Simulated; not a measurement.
# Si2Os2Ce, PBE: a self-consistent calculation at fixed positions

Program: an electronic-structure code (development build), plane waves with its own PAW datasets. The cell is a known structure type with other elements put in, at an estimated volume. It was generated, and needn't be a real material.

## Input

Lengths are in Å, energies in eV and positions fractional. Keys for the starting density, mixing and convergence are left out.

```yaml
crystal:
  lattice:
    - [0.0, 4.23074257, 0.0]
    - [4.23074257, 0.0, 0.0]
    - [2.11537128, 2.11537128, -4.9761884]
  atoms:
    - { symbol: Si, position: [0.378, 0.378, 0.244] }
    - { symbol: Si, position: [0.622, 0.622, 0.756] }
    - { symbol: Os, position: [0.75, 0.25, 0.5], spin: 2.0 }
    - { symbol: Os, position: [0.25, 0.75, 0.5], spin: 2.0 }
    - { symbol: Ce, position: [0.0, 0.0, 0.0], spin: 1.0 }
kpoints:
  mp_grid: { grid: [5, 5, 4], shift: [0.0, 0.0, 0.0] }
magnetization:
  spin_polarized: true
scf:
  occupations: { method: gaussian, width: 0.0102 }
hamiltonian:
  pseudopotentials: { kind: paw }
  xc: pbe
basis:
  ecutwfc: 420
```

## Result

- Free energy: -30619.6168 eV per cell, -6123.9234 eV per atom (its zero depends on the PAW datasets)
- Energy extrapolated to zero smearing: -30619.6167 eV per cell
- Valence electrons: 52
- k-points at the start of the run: 33
- Spin: collinear
- Total spin moment of the cell: about 0.4 μB

Electrons near each atom are the smooth valence density's integral over a sphere (radii in Å: Si 1.40, Os 1.40, Ce 1.40). The spheres may overlap, only waves up to 11 Å⁻¹ are summed, and the values aren't ionic charges. The spin moments are the program's own, from other spheres that don't overlap.

| Atom | Electrons | Spin moment, μB |
|---|---|---|
| Si 1 | 3.89 | 0.00 |
| Si 2 | 3.89 | 0.00 |
| Os 3 | 14.95 | 0.00 |
| Os 4 | 14.95 | 0.00 |
| Ce 5 | 9.30 | 0.35 |

Long-wave Fourier components of the smooth valence density, as its integral over the cell times exp(-iG·r), in electrons:

| h k l | d, Å | Re | Im |
|---|---|---|---|
| 0 0 1 | 4.976 | -17.5 | 0.00 |
| 0 1 0 | 3.893 | 3.84 | 0.00 |
| 0 1 1 | 3.893 | 3.84 | 0.00 |
| 1 0 0 | 3.893 | 3.84 | 0.00 |
| 1 0 1 | 3.893 | 3.84 | 0.00 |
| 1 1 1 | 2.992 | -11.5 | 0.00 |
| 1 -1 0 | 2.992 | -11.5 | 0.00 |
| 0 1 -1 | 2.611 | 4.32 | 0.00 |
| 1 0 -1 | 2.611 | 4.32 | 0.00 |
| 0 1 2 | 2.611 | 4.32 | 0.00 |
| 1 0 2 | 2.611 | 4.32 | 0.00 |
| 1 1 0 | 2.564 | 18.4 | 0.00 |
| 1 1 2 | 2.564 | 18.4 | 0.00 |
| 1 -1 1 | 2.564 | 18.4 | 0.00 |

This state isn't known to be the ground state. An open f shell has many self-consistent states, and a run often ends in a higher one.
